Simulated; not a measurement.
# O10RbNb3Sr2, PBE: a self-consistent calculation at fixed positions

Program: an electronic-structure code (development build), plane waves with its own PAW datasets. The cell is strained, with displaced atoms. It was generated, and needn't be a real material.

## Input

Lengths are in Å, energies in eV and positions fractional. Keys for the starting density, mixing and convergence are left out.

```yaml
crystal:
  lattice:
    - [3.99749814, -0.02191176, -0.02313856]
    - [-0.02191176, 3.89412835, -0.03680812]
    - [-0.09073256, -0.14433465, 15.54211066]
  atoms:
    - { symbol: O, position: [0.01491651, 0.49108043, 0.26162811] }
    - { symbol: O, position: [0.51350465, 0.00464093, 0.26614265] }
    - { symbol: O, position: [0.0327874, 0.50784431, 0.73523279] }
    - { symbol: O, position: [0.50402034, 0.02453883, 0.73884501] }
    - { symbol: O, position: [0.99045029, 0.97128082, 0.3987937] }
    - { symbol: O, position: [0.99212283, 0.9753123, 0.59994754] }
    - { symbol: Rb, position: [0.4835702, 0.50452739, 0.50455364] }
    - { symbol: O, position: [0.00180701, 0.52217805, 0.98961079] }
    - { symbol: O, position: [0.4970961, 0.99694362, 0.99894704] }
    - { symbol: Nb, position: [0.97324163, 0.00350782, 0.00536286] }
    - { symbol: Nb, position: [0.0119812, 0.00347738, 0.29573543] }
    - { symbol: Nb, position: [0.99301034, 0.98734197, 0.71346742] }
    - { symbol: Sr, position: [0.49877972, 0.51513155, 0.14637494] }
    - { symbol: Sr, position: [0.48427397, 0.50372534, 0.8565441] }
    - { symbol: O, position: [0.01247339, 0.01649479, 0.13307586] }
    - { symbol: O, position: [0.99477725, 0.98519842, 0.87383729] }
kpoints:
  mp_grid: { grid: [5, 5, 2], shift: [0.5, 0.0, 0.5] }
magnetization:
  spin_polarized: false
scf:
  occupations: { method: fermi_dirac }
  lower_state_search: "off"
hamiltonian:
  pseudopotentials: { kind: paw }
  xc: pbe
basis:
  ecutwfc: 420
```

## Result

- Free energy: -29705.9331 eV per cell, -1856.6208 eV per atom (its zero depends on the PAW datasets)
- Energy extrapolated to zero smearing: -29705.9330 eV per cell
- Valence electrons: 128
- k-points at the start of the run: 25
- Spin: not polarised

Electrons near each atom are the smooth valence density's integral over a sphere (radii in Å: O 0.95, Rb 1.40, Nb 1.40, Sr 1.40). The spheres may overlap, only waves up to 11 Å⁻¹ are summed, and the values aren't ionic charges.

| Atom | Electrons |
|---|---|
| O 1 | 5.76 |
| O 2 | 5.73 |
| O 3 | 5.78 |
| O 4 | 5.73 |
| O 5 | 5.93 |
| O 6 | 5.73 |
| Rb 7 | 7.44 |
| O 8 | 5.80 |
| O 9 | 5.77 |
| Nb 10 | 12.13 |
| Nb 11 | 12.67 |
| Nb 12 | 12.20 |
| Sr 13 | 8.02 |
| Sr 14 | 8.03 |
| O 15 | 5.67 |
| O 16 | 5.67 |

Long-wave Fourier components of the smooth valence density, as its integral over the cell times exp(-iG·r), in electrons:

| h k l | d, Å | Re | Im |
|---|---|---|---|
| 0 0 1 | 15.539 | 17.7 | 0.15 |
| 0 0 2 | 7.770 | -13.6 | 1.03 |
| 0 0 3 | 5.180 | 15.2 | 0.63 |
| 1 0 0 | 3.997 | 28.3 | -0.85 |
| 0 1 0 | 3.893 | 28.1 | 2.71 |
| 0 0 4 | 3.885 | 22.4 | -0.41 |
| 1 0 -1 | 3.882 | 0.81 | 1.18 |
| 1 0 1 | 3.860 | 0.86 | 0.79 |
| 0 1 -1 | 3.794 | 2.15 | 0.25 |
| 0 1 1 | 3.760 | -0.04 | -1.30 |
| 1 0 -2 | 3.571 | -5.76 | 1.44 |
| 1 0 2 | 3.537 | -5.25 | 2.75 |
| 0 1 -2 | 3.507 | -4.86 | 1.22 |
| 0 1 2 | 3.455 | -5.68 | 2.08 |

This state isn't known to be the ground state.
